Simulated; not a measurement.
# CH4, PBE: a self-consistent calculation at fixed positions

Program: an electronic-structure code (development build), plane waves with its own PAW datasets. The system is an isolated atom, molecule or cluster in a periodic box.

## Input

Lengths are in Å, energies in eV and positions fractional. Keys for the starting density, mixing and convergence are left out.

```yaml
crystal:
  lattice:
    - [11.356357, 0.0, 0.0]
    - [0.0, 11.494885, 0.0]
    - [0.0, 0.0, 11.587551]
  atoms:
    - { symbol: C, position: [0.528735426, 0.517016841, 0.507911895] }
    - { symbol: H, position: [0.43318225, 0.528843839, 0.512181264] }
    - { symbol: H, position: [0.54879174, 0.427961849, 0.518216359] }
    - { symbol: H, position: [0.56681775, 0.572038151, 0.575460566] }
    - { symbol: H, position: [0.557134426, 0.553971749, 0.424539434] }
kpoints:
  mp_grid: { grid: [1, 1, 1], shift: [0.0, 0.0, 0.0] }
magnetization:
  spin_polarized: false
scf:
  occupations: { method: fermi_dirac }
  lower_state_search: "off"
hamiltonian:
  pseudopotentials: { kind: paw }
  xc: pbe
basis:
  ecutwfc: 420
```

## Result

- Free energy: -315.6563 eV per cell, -63.1313 eV per atom (its zero depends on the PAW datasets)
- Energy extrapolated to zero smearing: -315.6563 eV per cell
- Valence electrons: 8
- k-points at the start of the run: 1
- Spin: not polarised

Electrons near each atom are the smooth valence density's integral over a sphere (radii in Å: C 1.06, H 0.66). The spheres may overlap, only waves up to 11 Å⁻¹ are summed, and the values aren't ionic charges.

| Atom | Electrons |
|---|---|
| C 1 | 4.61 |
| H 2 | 0.87 |
| H 3 | 0.91 |
| H 4 | 0.86 |
| H 5 | 0.85 |

Long-wave Fourier components of the smooth valence density, as its integral over the cell times exp(-iG·r), in electrons:

| h k l | d, Å | Re | Im |
|---|---|---|---|
| 0 0 1 | 11.588 | -7.52 | 0.38 |
| 0 1 0 | 11.495 | -7.46 | 0.91 |
| 1 0 0 | 11.356 | -7.40 | 1.32 |
| 0 1 1 | 8.161 | 6.99 | -1.14 |
| 0 1 -1 | 8.161 | 7.05 | -0.47 |
| 1 0 1 | 8.111 | 6.90 | -1.55 |
| 1 0 -1 | 8.111 | 7.02 | -0.87 |
| 1 1 0 | 8.079 | 6.75 | -2.03 |
| 1 -1 0 | 8.079 | 7.06 | -0.39 |
| 1 1 1 | 6.627 | -6.30 | 2.13 |
| 1 1 -1 | 6.627 | -6.46 | 1.54 |
| 1 -1 1 | 6.627 | -6.61 | 0.68 |
| 1 -1 -1 | 6.627 | -6.65 | 0.06 |
| 0 0 2 | 5.794 | 6.26 | -0.67 |

This state isn't known to be the ground state.
